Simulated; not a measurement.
# Mg2, PBE: a self-consistent calculation at fixed positions

Program: an electronic-structure code (development build), plane waves with its own PAW datasets. The cell is a known structure type with other elements put in, at an estimated volume. It was generated, and needn't be a real material.

## Input

Lengths are in Å, energies in eV and positions fractional. Keys for the starting density, mixing and convergence are left out.

```yaml
crystal:
  lattice:
    - [2.965011, 0.0, 0.0]
    - [-1.482506, 2.567776, 0.0]
    - [0.0, 0.0, 4.715477]
  atoms:
    - { symbol: Mg, position: [0.33333, 0.66667, 0.25] }
    - { symbol: Mg, position: [0.66666, 0.33333, 0.75] }
kpoints:
  mp_grid: { grid: [7, 7, 4], shift: [0.0, 0.0, 0.0] }
magnetization:
  spin_polarized: false
scf:
  occupations: { method: fermi_dirac }
  lower_state_search: "off"
hamiltonian:
  pseudopotentials: { kind: paw }
  xc: pbe
basis:
  ecutwfc: 420
```

## Result

- Free energy: -3847.2437 eV per cell, -1923.6219 eV per atom (its zero depends on the PAW datasets)
- Energy extrapolated to zero smearing: -3847.2289 eV per cell
- Valence electrons: 20
- k-points at the start of the run: 24
- Spin: not polarised

Electrons near each atom are the smooth valence density's integral over a sphere (radii in Å: Mg 1.40). The spheres may overlap, only waves up to 11 Å⁻¹ are summed, and the values aren't ionic charges.

| Atom | Electrons |
|---|---|
| Mg 1 | 9.11 |
| Mg 2 | 9.11 |

Long-wave Fourier components of the smooth valence density, as its integral over the cell times exp(-iG·r), in electrons:

| h k l | d, Å | Re | Im |
|---|---|---|---|
| 0 1 0 | 2.568 | -6.58 | 0.00 |
| 1 0 0 | 2.568 | -6.58 | 0.00 |
| 1 -1 0 | 2.568 | -6.58 | 0.00 |
| 0 0 2 | 2.358 | -12.6 | 0.00 |
| 0 1 1 | 2.255 | 10.6 | 0.00 |
| 0 1 -1 | 2.255 | -10.6 | 0.00 |
| 1 0 1 | 2.255 | -10.6 | 0.00 |
| 1 0 -1 | 2.255 | 10.6 | 0.00 |
| 1 -1 1 | 2.255 | 10.6 | 0.00 |
| 1 -1 -1 | 2.255 | -10.6 | 0.00 |
| 1 0 2 | 1.737 | 5.24 | 0.00 |
| 1 0 -2 | 1.737 | 5.24 | 0.00 |
| 0 1 2 | 1.737 | 5.24 | 0.00 |
| 0 1 -2 | 1.737 | 5.24 | 0.00 |

This state isn't known to be the ground state.
